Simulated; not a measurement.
# Ga2SiMn3Ho3, r2SCAN +U: a self-consistent calculation at fixed positions

Program: an electronic-structure code (development build), plane waves with its own PAW datasets. The cell matches entry 1532928 of the Crystallography Open Database, at 0.976 times its volume per atom.

## Input

Lengths are in Å, energies in eV and positions fractional. Keys for the starting density, mixing and convergence are left out.

```yaml
crystal:
  lattice:
    - [6.88865398, 0.0, 0.0]
    - [-3.44432699, 5.96574895, 0.0]
    - [0.0, 0.0, 4.20521374]
  atoms:
    - { symbol: Ga, position: [0.3333, 0.6667, 0.0] }
    - { symbol: Ga, position: [0.6667, 0.3333, 0.0] }
    - { symbol: Si, position: [0.0, 0.0, 0.5] }
    - { symbol: Mn, position: [0.237, 0.0, 0.0] }
    - { symbol: Mn, position: [0.763, 0.763, 0.0] }
    - { symbol: Mn, position: [0.0, 0.237, 0.0] }
    - { symbol: Ho, position: [0.567, 0.0, 0.5] }
    - { symbol: Ho, position: [0.433, 0.433, 0.5] }
    - { symbol: Ho, position: [0.0, 0.567, 0.5] }
kpoints:
  mp_grid: { grid: [3, 3, 4], shift: [0.0, 0.0, 0.5] }
magnetization:
  spin_polarized: true
scf:
  occupations: { method: cold, width: 0.0424 }
hamiltonian:
  pseudopotentials: { kind: paw }
  xc: r2scan
  hubbard:
    projectors: all-electron-ortho-atomic
    sites:
      - { species: Ho, l: f, u: 8.01, j: 0.47 }
      - { species: Mn, l: d, u: 5.86, j: 0.53 }
basis:
  ecutwfc: 500
```

## Result

- Free energy: -53929.2008 eV per cell, -5992.1334 eV per atom (its zero depends on the PAW datasets)
- Energy extrapolated to zero smearing: -53929.2008 eV per cell
- Valence electrons: 138
- k-points at the start of the run: 18 (the crystal's symmetry wasn't imposed)
- Spin: collinear
- Total spin moment of the cell: about 8.0 μB

Electrons near each atom are the smooth valence density's integral over a sphere (radii in Å: Ga 1.40, Si 1.40, Mn 1.40, Ho 1.40). The spheres may overlap, only waves up to 11 Å⁻¹ are summed, and the values aren't ionic charges. The spin moments are the program's own, from other spheres that don't overlap.

| Atom | Electrons | Spin moment, μB |
|---|---|---|
| Ga 1 | 12.39 | -0.01 |
| Ga 2 | 12.39 | -0.01 |
| Si 3 | 3.47 | 0.01 |
| Mn 4 | 14.12 | -4.47 |
| Mn 5 | 14.12 | -4.47 |
| Mn 6 | 14.11 | 4.48 |
| Ho 7 | 18.84 | 4.12 |
| Ho 8 | 18.84 | 4.12 |
| Ho 9 | 18.83 | 4.10 |

Long-wave Fourier components of the smooth valence density, as its integral over the cell times exp(-iG·r), in electrons:

| h k l | d, Å | Re | Im |
|---|---|---|---|
| 1 0 0 | 5.966 | -8.36 | 0.00 |
| 1 -1 0 | 5.966 | -8.36 | -0.02 |
| 0 1 0 | 5.966 | -8.35 | 0.02 |
| 0 0 1 | 4.205 | 6.93 | 0.00 |
| 2 -1 0 | 3.444 | -4.71 | -2.60 |
| 1 1 0 | 3.444 | -4.71 | 2.60 |
| 1 -2 0 | 3.444 | -4.68 | 2.58 |
| 1 0 1 | 3.437 | 13.6 | 0.00 |
| 1 0 -1 | 3.437 | 13.6 | 0.00 |
| 1 -1 1 | 3.437 | 13.5 | -0.03 |
| 1 -1 -1 | 3.437 | 13.5 | -0.03 |
| 0 1 1 | 3.437 | 13.6 | 0.03 |
| 0 1 -1 | 3.437 | 13.6 | 0.03 |
| 2 0 0 | 2.983 | 13.0 | 0.00 |

This state isn't known to be the ground state. An open f shell has many self-consistent states, and a run often ends in a higher one.
